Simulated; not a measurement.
# H3LaV, a composed functional: a self-consistent calculation at fixed positions

Program: an electronic-structure code (development build), plane waves with its own PAW datasets. The cell is a known structure type with other elements put in, then strained and with its atoms displaced. It was generated, and needn't be a real material.

## Input

Lengths are in Å, energies in eV and positions fractional. Keys for the starting density, mixing and convergence are left out.

```yaml
crystal:
  lattice:
    - [3.847283, -0.072313, -0.01231]
    - [-0.072313, 3.879856, 0.006129]
    - [-0.01231, 0.006129, 3.876786]
  atoms:
    - { symbol: H, position: [0.514034, 0.503604, 0.003647] }
    - { symbol: H, position: [0.001652, 0.467377, 0.482643] }
    - { symbol: H, position: [0.469793, 0.993223, 0.530036] }
    - { symbol: La, position: [0.981115, 0.005179, 0.050057] }
    - { symbol: V, position: [0.492224, 0.54788, 0.50158] }
kpoints:
  mp_grid: { grid: [3, 3, 3], shift: [0, 0, 0] }
magnetization:
  spin_polarized: false
scf:
  occupations: { method: fermi_dirac }
hamiltonian:
  pseudopotentials: { kind: paw }
  xc:
    exchange: pbe
    correlation: pbe
    exx: { coeff: 0.164, omega: 0.189 }
basis:
  ecutwfc: 420
```

## Result

The hybrid ran on the mesh above. Its free energy and density were then corrected to a 5×5×5 mesh, by adding the change that a PBE run showed between the two meshes.

- Free energy: -9213.1414 eV per cell, -1842.6283 eV per atom (its zero depends on the PAW datasets)
- Valence electrons: 27
- k-points at the start of the run: 14
- Spin: not polarised

Electrons near each atom are the smooth valence density's integral over a sphere (radii in Å: H 0.66, La 1.40, V 1.40). The spheres may overlap, only waves up to 11 Å⁻¹ are summed, and the values aren't ionic charges.

| Atom | Electrons |
|---|---|
| H 1 | 0.66 |
| H 2 | 0.67 |
| H 3 | 0.68 |
| La 4 | 8.22 |
| V 5 | 12.22 |

Long-wave Fourier components of the smooth valence density, as its integral over the cell times exp(-iG·r), in electrons:

| h k l | d, Å | Re | Im |
|---|---|---|---|
| 0 1 0 | 3.878 | -4.37 | 2.69 |
| 0 0 1 | 3.877 | -5.12 | -1.67 |
| 1 0 0 | 3.845 | -4.88 | 0.10 |
| 1 -1 0 | 2.783 | 10.2 | 3.29 |
| 0 1 1 | 2.746 | 9.88 | -3.25 |
| 1 0 -1 | 2.739 | 10.1 | 2.21 |
| 0 1 -1 | 2.738 | 9.99 | -1.45 |
| 1 0 1 | 2.721 | 10.3 | -0.31 |
| 1 1 0 | 2.681 | 9.93 | -2.01 |
| 1 -1 -1 | 2.268 | -2.68 | -1.39 |
| 1 -1 1 | 2.254 | -2.46 | -2.65 |
| 1 1 -1 | 2.207 | -2.83 | 2.50 |
| 1 1 1 | 2.203 | -2.70 | 1.31 |
| 0 2 0 | 1.939 | 6.97 | -2.91 |

This state isn't known to be the ground state.
